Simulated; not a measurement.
# F6CoSn, r2SCAN +U: a self-consistent calculation at fixed positions

Program: an electronic-structure code (development build), plane waves with its own PAW datasets. The cell is strained, with displaced atoms. It was generated, and needn't be a real material.

## Input

Lengths are in Å, energies in eV and positions fractional. Keys for the starting density, mixing and convergence are left out.

```yaml
crystal:
  lattice:
    - [5.230166, -0.004681, 0.001595]
    - [-2.619137, 4.536138, -0.00171]
    - [0.004124, -3.023468, 4.670778]
  atoms:
    - { symbol: F, position: [0.426844, 0.24443, 0.250889] }
    - { symbol: F, position: [0.980982, 0.396402, 0.231535] }
    - { symbol: F, position: [0.835329, 0.837251, 0.245799] }
    - { symbol: F, position: [0.562883, 0.752884, 0.772903] }
    - { symbol: F, position: [0.977676, 0.547898, 0.747283] }
    - { symbol: F, position: [0.184326, 0.141833, 0.750642] }
    - { symbol: Co, position: [0.497481, 0.991573, 0.512998] }
    - { symbol: Sn, position: [0.008366, 0.013434, 0.019656] }
kpoints:
  mp_grid: { grid: [4, 5, 4], shift: [0.0, 0.0, 0.0] }
magnetization:
  spin_polarized: true
scf:
  occupations: { method: fermi_dirac, width: 0.0616 }
hamiltonian:
  pseudopotentials: { kind: paw }
  xc: r2scan
  hubbard:
    projectors: all-electron-ortho-atomic
    sites: [{ species: Co, l: d, u_eff: 1.77 }]
basis:
  ecutwfc: 500
```

## Result

- Free energy: -16028.4988 eV per cell, -2003.5623 eV per atom (its zero depends on the PAW datasets)
- Energy extrapolated to zero smearing: -16028.4988 eV per cell
- Valence electrons: 73
- k-points at the start of the run: 42
- Spin: collinear
- Total spin moment of the cell: about 3.0 μB

Electrons near each atom are the smooth valence density's integral over a sphere (radii in Å: F 0.96, Co 1.39, Sn 1.40). The spheres may overlap, only waves up to 11 Å⁻¹ are summed, and the values aren't ionic charges. The spin moments are the program's own, from other spheres that don't overlap.

| Atom | Electrons | Spin moment, μB |
|---|---|---|
| F 1 | 6.74 | 0.01 |
| F 2 | 6.78 | 0.01 |
| F 3 | 6.78 | 0.01 |
| F 4 | 6.70 | 0.02 |
| F 5 | 6.70 | 0.02 |
| F 6 | 6.74 | 0.02 |
| Co 7 | 15.24 | 2.78 |
| Sn 8 | 13.07 | 0.00 |

Eigenvalues of the Hubbard occupation matrices (spin up; spin down):

- Co 7 3d: 1.00 1.00 1.00 1.00 1.00; 0.01 0.05 0.05 1.00 1.00

Long-wave Fourier components of the smooth valence density, as the integral over the cell of the density times exp(-iG·r), in electrons:

| h k l | d, Å | Re | Im |
|---|---|---|---|
| 0 0 1 | 4.670 | -2.18 | -0.08 |
| 0 1 -1 | 4.314 | 3.81 | -0.40 |
| 1 -1 0 | 4.313 | 2.25 | -0.15 |
| 1 0 0 | 4.308 | 2.85 | 0.19 |
| 1 -1 1 | 3.808 | 18.8 | -2.03 |
| 0 1 0 | 3.805 | 19.4 | -1.51 |
| 1 0 -1 | 3.802 | 16.9 | 3.28 |
| 0 1 -2 | 2.772 | 23.6 | 4.10 |
| 1 -1 -1 | 2.771 | 22.5 | 3.49 |
| 1 0 1 | 2.771 | 24.0 | -2.31 |
| 1 -2 1 | 2.619 | 7.75 | 0.28 |
| 2 -1 0 | 2.615 | 5.56 | -2.18 |
| 1 1 -1 | 2.615 | 4.08 | 1.57 |
| 1 -1 2 | 2.384 | -9.73 | 3.13 |

This state isn't known to be the ground state.
